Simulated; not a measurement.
# Ag2Al2O4, PBE: a self-consistent calculation at fixed positions

Program: an electronic-structure code (development build), plane waves with its own PAW datasets. The cell is strained, with displaced atoms. It was generated, and needn't be a real material.

## Input

Lengths are in Å, energies in eV and positions fractional. Keys for the starting density, mixing and convergence are left out.

```yaml
crystal:
  lattice:
    - [2.93687, -0.009899, -0.014816]
    - [-1.477008, 2.535567, 0.012461]
    - [-0.058215, 0.022925, 11.559405]
  atoms:
    - { symbol: Ag, position: [0.375715, 0.662282, 0.252828] }
    - { symbol: Ag, position: [0.691956, 0.363332, 0.747161] }
    - { symbol: Al, position: [0.972698, 0.027118, 0.998579] }
    - { symbol: Al, position: [0.984466, 0.993442, 0.495258] }
    - { symbol: O, position: [0.34001, 0.632398, 0.079743] }
    - { symbol: O, position: [0.701589, 0.369081, 0.573832] }
    - { symbol: O, position: [0.338636, 0.698109, 0.43043] }
    - { symbol: O, position: [0.640212, 0.325392, 0.928606] }
kpoints:
  mp_grid: { grid: [7, 7, 2], shift: [0.5, 0.0, 0.0] }
magnetization:
  spin_polarized: false
scf:
  occupations: { method: fermi_dirac }
  lower_state_search: "off"
hamiltonian:
  pseudopotentials: { kind: paw }
  xc: pbe
basis:
  ecutwfc: 420
```

## Result

- Free energy: -18530.3897 eV per cell, -2316.2987 eV per atom (its zero depends on the PAW datasets)
- Energy extrapolated to zero smearing: -18530.3897 eV per cell
- Valence electrons: 68
- k-points at the start of the run: 50
- Spin: not polarised

Electrons near each atom are the smooth valence density's integral over a sphere (radii in Å: Ag 1.40, Al 1.40, O 0.95). The spheres may overlap, only waves up to 11 Å⁻¹ are summed, and the values aren't ionic charges.

| Atom | Electrons |
|---|---|
| Ag 1 | 18.31 |
| Ag 2 | 18.27 |
| Al 3 | 4.11 |
| Al 4 | 4.24 |
| O 5 | 5.87 |
| O 6 | 5.88 |
| O 7 | 5.92 |
| O 8 | 5.88 |

Long-wave Fourier components of the smooth valence density, as the integral over the cell of the density times exp(-iG·r), in electrons:

| h k l | d, Å | Re | Im |
|---|---|---|---|
| 0 0 1 | 11.559 | -0.78 | -0.19 |
| 0 0 2 | 5.779 | -16.4 | -0.44 |
| 0 0 3 | 3.853 | 0.83 | -0.08 |
| 0 0 4 | 2.890 | 20.7 | 0.41 |
| 1 -1 0 | 2.547 | -14.6 | 0.91 |
| 1 0 0 | 2.533 | -19.3 | 2.70 |
| 0 1 0 | 2.531 | -21.0 | 1.27 |
| 1 -1 -1 | 2.493 | -24.3 | 3.06 |
| 1 -1 1 | 2.482 | 27.9 | -2.24 |
| 1 0 -1 | 2.478 | 22.5 | -4.60 |
| 0 1 1 | 2.474 | 22.7 | -3.05 |
| 1 0 1 | 2.470 | -24.4 | 3.52 |
| 0 1 -1 | 2.470 | -23.1 | 0.06 |
| 1 -1 -2 | 2.340 | 2.93 | -0.58 |

This state isn't known to be the ground state.
